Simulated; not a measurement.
# PrO2, PBE +U with spin-orbit coupling: a self-consistent calculation at fixed positions

Program: an electronic-structure code (development build), plane waves with its own PAW datasets. The cell is a known structure type with other elements put in, at an estimated volume. It was generated, and needn't be a real material.

## Input

Lengths are in Å, energies in eV and positions fractional. Keys for the starting density, mixing and convergence are left out.

```yaml
crystal:
  lattice:
    - [0.0, 2.71649929, 2.71649929]
    - [2.71649929, 0.0, 2.71649929]
    - [2.71649929, 2.71649929, 0.0]
  atoms:
    - { symbol: Pr, position: [0.0, 0.0, 0.0] }
    - { symbol: O, position: [0.25, 0.25, 0.25] }
    - { symbol: O, position: [0.75, 0.75, 0.75] }
kpoints:
  mp_grid: { grid: [6, 6, 6], shift: [0.0, 0.0, 0.0] }
magnetization:
  noncollinear: true
  spin_orbit: true
scf:
  occupations: { method: fermi_dirac }
hamiltonian:
  pseudopotentials: { kind: paw_fr }
  xc: pbe
  hubbard:
    projectors: all-electron-ortho-atomic
    sites: [{ species: Pr, l: f, u: 7.91, j: 0.84 }]
    double_counting: amf
basis:
  ecutwfc: 420
```

## Result

- Free energy: -8083.2176 eV per cell, -2694.4059 eV per atom (its zero depends on the PAW datasets)
- Energy extrapolated to zero smearing: -8083.1745 eV per cell
- Valence electrons: 25
- k-points at the start of the run: 112 (the crystal's symmetry wasn't imposed)
- Spin: spinor wavefunctions, with every site's spin moment under 0.01 μB

Electrons near each atom are the smooth valence density's integral over a sphere (radii in Å: Pr 1.40, O 0.95). The spheres may overlap, only waves up to 11 Å⁻¹ are summed, and the values aren't ionic charges.

| Atom | Electrons |
|---|---|
| Pr 1 | 10.62 |
| O 2 | 5.63 |
| O 3 | 5.63 |

Eigenvalues of the Hubbard occupation matrices (spin and orbital together):

- Pr 1 4f: 0.02 0.02 0.02 0.02 0.02 0.02 0.03 0.03 0.03 0.03 0.10 0.10 0.93 0.93

Long-wave Fourier components of the smooth valence density, as its integral over the cell times exp(-iG·r), in electrons:

| h k l | d, Å | Re | Im |
|---|---|---|---|
| 0 0 1 | 3.137 | 6.03 | 0.00 |
| 0 1 0 | 3.137 | 6.03 | 0.00 |
| 1 0 0 | 3.137 | 6.03 | 0.00 |
| 1 1 1 | 3.137 | 6.03 | 0.00 |
| 0 1 1 | 2.716 | -3.55 | 0.00 |
| 1 0 1 | 2.716 | -3.55 | 0.00 |
| 1 1 0 | 2.716 | -3.55 | 0.00 |
| 0 1 -1 | 1.921 | 7.80 | 0.00 |
| 1 0 -1 | 1.921 | 7.80 | 0.00 |
| 1 1 2 | 1.921 | 7.80 | 0.00 |
| 1 2 1 | 1.921 | 7.79 | 0.00 |
| 1 -1 0 | 1.921 | 7.79 | 0.00 |
| 2 1 1 | 1.921 | 7.79 | 0.00 |
| 0 1 2 | 1.638 | 1.04 | 0.00 |

A later search on this cell and these settings reached a state 637 meV per atom lower, so the state above isn't the ground state. An open f shell has many self-consistent states, and a run often ends in a higher one.
